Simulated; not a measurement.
# Ag2InLi, r2SCAN: a self-consistent calculation at fixed positions

Program: an electronic-structure code (development build), plane waves with its own PAW datasets. The cell matches entry 1509646 of the Crystallography Open Database, at 1.011 times its volume per atom.

## Input

Lengths are in Å, energies in eV and positions fractional. Keys for the starting density, mixing and convergence are left out.

```yaml
crystal:
  lattice:
    - [0.0, 3.29678419, 3.29678419]
    - [3.29678419, 0.0, 3.29678419]
    - [3.29678419, 3.29678419, 0.0]
  atoms:
    - { symbol: Ag, position: [0.25, 0.25, 0.25] }
    - { symbol: Ag, position: [0.75, 0.75, 0.75] }
    - { symbol: In, position: [0.0, 0.0, 0.0] }
    - { symbol: Li, position: [0.5, 0.5, 0.5] }
kpoints:
  mp_grid: { grid: [5, 5, 5], shift: [0.0, 0.0, 0.0] }
magnetization:
  spin_polarized: false
scf:
  occupations: { method: cold, width: 0.14 }
  lower_state_search: "off"
hamiltonian:
  pseudopotentials: { kind: paw }
  xc: r2scan
basis:
  ecutwfc: 500
```

## Result

- Free energy: -21025.7029 eV per cell, -5256.4257 eV per atom (its zero depends on the PAW datasets)
- Energy extrapolated to zero smearing: -21025.7006 eV per cell
- Valence electrons: 54
- k-points at the start of the run: 10
- Spin: not polarised

Electrons near each atom are the smooth valence density's integral over a sphere (radii in Å: Ag 1.40, In 1.40, Li 1.40). The spheres may overlap, only waves up to 11 Å⁻¹ are summed, and the values aren't ionic charges.

| Atom | Electrons |
|---|---|
| Ag 1 | 18.09 |
| Ag 2 | 18.09 |
| In 3 | 11.54 |
| Li 4 | 2.70 |

Long-wave Fourier components of the smooth valence density, as its integral over the cell times exp(-iG·r), in electrons:

| h k l | d, Å | Re | Im |
|---|---|---|---|
| 0 0 1 | 3.807 | 6.94 | 0.00 |
| 0 1 0 | 3.807 | 6.94 | 0.00 |
| 1 0 0 | 3.807 | 6.94 | 0.00 |
| 1 1 1 | 3.807 | 6.94 | 0.00 |
| 0 1 1 | 3.297 | -16.8 | 0.00 |
| 1 0 1 | 3.297 | -16.8 | 0.00 |
| 1 1 0 | 3.297 | -16.8 | 0.00 |
| 1 2 1 | 2.331 | 27.5 | 0.00 |
| 2 1 1 | 2.331 | 27.5 | 0.00 |
| 0 1 -1 | 2.331 | 27.5 | 0.00 |
| 1 0 -1 | 2.331 | 27.5 | 0.00 |
| 1 1 2 | 2.331 | 27.5 | 0.00 |
| 1 -1 0 | 2.331 | 27.5 | 0.00 |
| 0 1 2 | 1.988 | 3.21 | 0.00 |

This state isn't known to be the ground state.
